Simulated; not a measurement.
# Cl8Pa2, r2SCAN: a self-consistent calculation at fixed positions

Program: an electronic-structure code (development build), plane waves with its own PAW datasets. The cell is a known structure type with other elements put in, at an estimated volume, with no exact symmetry. It was generated, and needn't be a real material.

## Input

Lengths are in Å, energies in eV and positions fractional. Keys for the starting density, mixing and convergence are left out.

```yaml
crystal:
  lattice:
    - [-4.25940834, 4.22796488, 3.8105548]
    - [4.19771237, -4.23568897, 3.7501193]
    - [4.25869095, 4.23497157, -3.81920384]
  atoms:
    - { symbol: Cl, position: [0.37288, 0.804348, 0.57651] }
    - { symbol: Cl, position: [0.802366, 0.747234, 0.439628] }
    - { symbol: Cl, position: [0.741907, 0.805448, 0.943837] }
    - { symbol: Cl, position: [0.794704, 0.33951, 0.043069] }
    - { symbol: Cl, position: [0.652756, 0.216303, 0.442011] }
    - { symbol: Cl, position: [0.204368, 0.644663, 0.94175] }
    - { symbol: Cl, position: [0.237929, 0.175881, 0.040231] }
    - { symbol: Cl, position: [0.186879, 0.264382, 0.543526] }
    - { symbol: Pa, position: [0.109222, 0.86501, 0.238158] }
    - { symbol: Pa, position: [0.856958, 0.105971, 0.744147] }
kpoints:
  mp_grid: { grid: [3, 3, 3], shift: [0.0, 0.0, 0.5] }
magnetization:
  spin_polarized: false
scf:
  occupations: { method: fermi_dirac }
  lower_state_search: "off"
hamiltonian:
  pseudopotentials: { kind: paw }
  xc: r2scan
basis:
  ecutwfc: 500
```

## Result

- Free energy: -36004.5249 eV per cell, -3600.4525 eV per atom (its zero depends on the PAW datasets)
- Energy extrapolated to zero smearing: -36004.2842 eV per cell
- Valence electrons: 82
- k-points at the start of the run: 14
- Spin: not polarised

Electrons near each atom are the smooth valence density's integral over a sphere (radii in Å: Cl 1.28, Pa 1.40). The spheres may overlap, only waves up to 11 Å⁻¹ are summed, and the values aren't ionic charges.

| Atom | Electrons |
|---|---|
| Cl 1 | 6.25 |
| Cl 2 | 6.29 |
| Cl 3 | 6.30 |
| Cl 4 | 6.29 |
| Cl 5 | 6.23 |
| Cl 6 | 6.25 |
| Cl 7 | 6.28 |
| Cl 8 | 6.24 |
| Pa 9 | 9.55 |
| Pa 10 | 9.61 |

Long-wave Fourier components of the smooth valence density, as its integral over the cell times exp(-iG·r), in electrons:

| h k l | d, Å | Re | Im |
|---|---|---|---|
| 1 -1 0 | 5.982 | 0.08 | 1.54 |
| 0 0 1 | 5.981 | 0.85 | 1.18 |
| 1 0 -1 | 5.682 | 12.2 | 0.77 |
| 0 1 -1 | 5.644 | -9.54 | -0.04 |
| 1 0 0 | 5.632 | 12.9 | 2.09 |
| 0 1 0 | 5.591 | 13.7 | 0.89 |
| 1 -1 1 | 4.231 | -19.9 | -2.37 |
| 1 -1 -1 | 4.228 | 18.9 | 0.01 |
| 1 1 -1 | 3.780 | 1.11 | -0.06 |
| 1 0 -2 | 3.403 | 2.55 | -0.38 |
| 2 -1 -1 | 3.401 | -2.34 | 0.14 |
| 0 1 -2 | 3.396 | -1.27 | -1.02 |
| 2 -1 0 | 3.392 | 2.55 | -1.33 |
| 1 -2 1 | 3.377 | 0.30 | 0.13 |

This state isn't known to be the ground state.
